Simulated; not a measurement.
# Cd8Ce2Bi2, PBE: a self-consistent calculation at fixed positions

Program: an electronic-structure code (development build), plane waves with its own PAW datasets. The cell is a known structure type with other elements put in, at an estimated volume. It was generated, and needn't be a real material.

## Input

Lengths are in Å, energies in eV and positions fractional. Keys for the starting density, mixing and convergence are left out.

```yaml
crystal:
  lattice:
    - [-1.460309, 0.0, 7.425394]
    - [6.508502, 0.0, 0.0]
    - [2.524096, 6.509828, 3.712697]
  atoms:
    - { symbol: Cd, position: [0.79796, 0.70787, 0.64582] }
    - { symbol: Cd, position: [0.55622, 0.14631, 0.64582] }
    - { symbol: Cd, position: [0.20204, 0.29213, 0.35418] }
    - { symbol: Cd, position: [0.44378, 0.85369, 0.35418] }
    - { symbol: Cd, position: [0.74067, 0.50764, 0.12602] }
    - { symbol: Cd, position: [0.13331, 0.86634, 0.12602] }
    - { symbol: Cd, position: [0.25933, 0.49236, 0.87398] }
    - { symbol: Cd, position: [0.86669, 0.13366, 0.87398] }
    - { symbol: Ce, position: [0.49958, 0.74958, 0.00084] }
    - { symbol: Ce, position: [0.50042, 0.25042, 0.99916] }
    - { symbol: Bi, position: [0.13514, 0.88514, 0.72972] }
    - { symbol: Bi, position: [0.86486, 0.11486, 0.27028] }
kpoints:
  mp_grid: { grid: [3, 3, 3], shift: [0.5, 0.5, 0.0] }
magnetization:
  spin_polarized: false
scf:
  occupations: { method: fermi_dirac }
  lower_state_search: "off"
hamiltonian:
  pseudopotentials: { kind: paw }
  xc: pbe
basis:
  ecutwfc: 420
```

## Result

- Free energy: -103975.5619 eV per cell, -8664.6302 eV per atom (its zero depends on the PAW datasets)
- Energy extrapolated to zero smearing: -103975.3320 eV per cell
- Valence electrons: 214
- k-points at the start of the run: 10
- Spin: not polarised

Electrons near each atom are the smooth valence density's integral over a sphere (radii in Å: Cd 1.40, Ce 1.40, Bi 1.40). The spheres may overlap, only waves up to 11 Å⁻¹ are summed, and the values aren't ionic charges.

| Atom | Electrons |
|---|---|
| Cd 1 | 18.79 |
| Cd 2 | 18.79 |
| Cd 3 | 18.79 |
| Cd 4 | 18.79 |
| Cd 5 | 18.84 |
| Cd 6 | 18.84 |
| Cd 7 | 18.84 |
| Cd 8 | 18.84 |
| Ce 9 | 9.63 |
| Ce 10 | 9.63 |
| Bi 11 | 12.92 |
| Bi 12 | 12.92 |

Long-wave Fourier components of the smooth valence density, as its integral over the cell times exp(-iG·r), in electrons:

| h k l | d, Å | Re | Im |
|---|---|---|---|
| 0 0 1 | 6.510 | 22.7 | 0.00 |
| 1 0 0 | 6.450 | -3.39 | 0.00 |
| 1 0 1 | 6.450 | -3.39 | 0.00 |
| 0 1 0 | 5.734 | 18.8 | 0.00 |
| 0 1 1 | 5.734 | -18.8 | 0.00 |
| 1 -1 1 | 4.148 | 2.80 | 0.00 |
| 1 -1 -1 | 4.148 | -2.80 | 0.00 |
| 1 0 2 | 3.747 | 22.4 | 0.00 |
| 1 0 -1 | 3.747 | 22.4 | 0.00 |
| 2 0 1 | 3.713 | -12.6 | 0.00 |
| 1 1 0 | 3.666 | 10.5 | 0.00 |
| 1 1 2 | 3.666 | -10.5 | 0.00 |
| 0 1 -1 | 3.590 | -15.6 | 0.00 |
| 0 1 2 | 3.590 | 15.6 | 0.00 |

This state isn't known to be the ground state.
